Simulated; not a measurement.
# P2Rh4, a composed functional: a self-consistent calculation at fixed positions

Program: an electronic-structure code (development build), plane waves with its own PAW datasets. The cell is strained, with displaced atoms. It was generated, and needn't be a real material.

## Input

Lengths are in Å, energies in eV and positions fractional. Keys for the starting density, mixing and convergence are left out.

```yaml
crystal:
  lattice:
    - [-2.660928, 5.472307, 2.643006]
    - [2.699204, -0.025904, 2.733091]
    - [2.661085, 2.730125, 0.012214]
  atoms:
    - { symbol: P, position: [0.982284, 0.955007, 0.993338] }
    - { symbol: P, position: [0.482913, 0.532523, 0.984664] }
    - { symbol: Rh, position: [0.126712, 0.39255, 0.238374] }
    - { symbol: Rh, position: [0.656942, 0.912263, 0.19432] }
    - { symbol: Rh, position: [0.380613, 0.159213, 0.733474] }
    - { symbol: Rh, position: [0.860135, 0.581812, 0.814846] }
kpoints:
  mp_grid: { grid: [3, 6, 6], shift: [0.0, 0.5, 0.5] }
magnetization:
  spin_polarized: false
scf:
  occupations: { method: fermi_dirac }
  lower_state_search: "off"
hamiltonian:
  pseudopotentials: { kind: paw }
  xc: { exchange: { slater: 0.35, pbe: 0.65 }, correlation: lda }
basis:
  ecutwfc: 420
```

## Result

- Free energy: -27080.2392 eV per cell, -4513.3732 eV per atom (its zero depends on the PAW datasets)
- Energy extrapolated to zero smearing: -27080.2045 eV per cell
- Valence electrons: 78
- k-points at the start of the run: 54
- Spin: not polarised

Electrons near each atom are the smooth valence density's integral over a sphere (radii in Å: P 1.39, Rh 1.40). The spheres may overlap, only waves up to 11 Å⁻¹ are summed, and the values aren't ionic charges.

| Atom | Electrons |
|---|---|
| P 1 | 6.30 |
| P 2 | 5.76 |
| Rh 3 | 16.83 |
| Rh 4 | 17.07 |
| Rh 5 | 16.76 |
| Rh 6 | 17.05 |

Long-wave Fourier components of the smooth valence density, as the integral over the cell of the density times exp(-iG·r), in electrons:

| h k l | d, Å | Re | Im |
|---|---|---|---|
| 1 0 0 | 6.190 | 0.83 | 3.15 |
| 0 1 0 | 3.293 | -3.05 | -4.15 |
| 1 0 1 | 3.290 | 2.73 | 3.24 |
| 0 1 1 | 3.241 | 0.92 | 2.43 |
| 1 -1 0 | 3.165 | 2.38 | 0.56 |
| 1 1 1 | 3.125 | 3.03 | 0.89 |
| 0 0 1 | 3.105 | 11.7 | -0.01 |
| 2 0 0 | 3.095 | -2.18 | 1.50 |
| 2 0 1 | 2.739 | -36.6 | 2.79 |
| 1 1 0 | 2.704 | -34.5 | 4.74 |
| 1 -1 -1 | 2.670 | -35.2 | -0.16 |
| 2 -1 0 | 2.503 | -2.90 | -0.26 |
| 2 1 1 | 2.487 | 0.22 | 3.47 |
| 1 0 -1 | 2.445 | 1.32 | 8.28 |

This state isn't known to be the ground state.
